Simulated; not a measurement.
# P2Be2Li2, r2SCAN: a self-consistent calculation at fixed positions

Program: an electronic-structure code (development build), plane waves with its own PAW datasets. The cell is a crystal's, with a point defect. It was generated, and needn't be a real material.

## Input

Lengths are in Å, energies in eV and positions fractional. Keys for the starting density, mixing and convergence are left out.

```yaml
crystal:
  lattice:
    - [3.647542, 0.138879, 0.007557]
    - [0.138879, 3.586477, 0.062958]
    - [0.012602, 0.104993, 6.225896]
  atoms:
    - { symbol: P, position: [0.039425, 0.058182, 0.972803] }
    - { symbol: Be, position: [0.536742, 0.53752, 0.990453] }
    - { symbol: Li, position: [0.444752, 0.026473, 0.673269] }
    - { symbol: Li, position: [0.975896, 0.432979, 0.338187] }
    - { symbol: Be, position: [0.564384, 0.078432, 0.185935] }
    - { symbol: P, position: [0.968734, 0.485192, 0.788146] }
kpoints:
  mp_grid: { grid: [5, 5, 3], shift: [0.0, 0.5, 0.0] }
magnetization:
  spin_polarized: false
scf:
  occupations: { method: gaussian, width: 0.2246 }
  lower_state_search: "off"
hamiltonian:
  pseudopotentials: { kind: paw }
  xc: r2scan
basis:
  ecutwfc: 500
```

## Result

- Free energy: -2113.5289 eV per cell, -352.2548 eV per atom (its zero depends on the PAW datasets)
- Energy extrapolated to zero smearing: -2113.5074 eV per cell
- Valence electrons: 20
- k-points at the start of the run: 38
- Spin: not polarised

Electrons near each atom are the smooth valence density's integral over a sphere (radii in Å: P 1.39, Be 1.31, Li 1.40). The spheres may overlap, only waves up to 11 Å⁻¹ are summed, and the values aren't ionic charges.

| Atom | Electrons |
|---|---|
| P 1 | 5.31 |
| Be 2 | 2.29 |
| Li 3 | 2.88 |
| Li 4 | 2.69 |
| Be 5 | 2.03 |
| P 6 | 5.31 |

Long-wave Fourier components of the smooth valence density, as the integral over the cell of the density times exp(-iG·r), in electrons:

| h k l | d, Å | Re | Im |
|---|---|---|---|
| 0 0 1 | 6.223 | 4.35 | 3.23 |
| 1 0 0 | 3.639 | 3.28 | 0.12 |
| 0 1 0 | 3.577 | -0.16 | -2.55 |
| 0 1 1 | 3.148 | 0.58 | 0.73 |
| 1 0 1 | 3.144 | 2.09 | -0.29 |
| 1 0 -1 | 3.139 | 0.52 | 0.39 |
| 0 0 2 | 3.111 | -1.68 | 1.33 |
| 0 1 -1 | 3.056 | 1.27 | -1.19 |
| 1 1 0 | 2.655 | -3.18 | -2.34 |
| 1 1 1 | 2.466 | 2.42 | -1.15 |
| 1 -1 0 | 2.459 | -3.00 | -0.35 |
| 1 1 -1 | 2.418 | 1.99 | 0.83 |
| 0 1 2 | 2.388 | 1.49 | -2.61 |
| 1 0 2 | 2.368 | -0.53 | 3.45 |

This state isn't known to be the ground state.
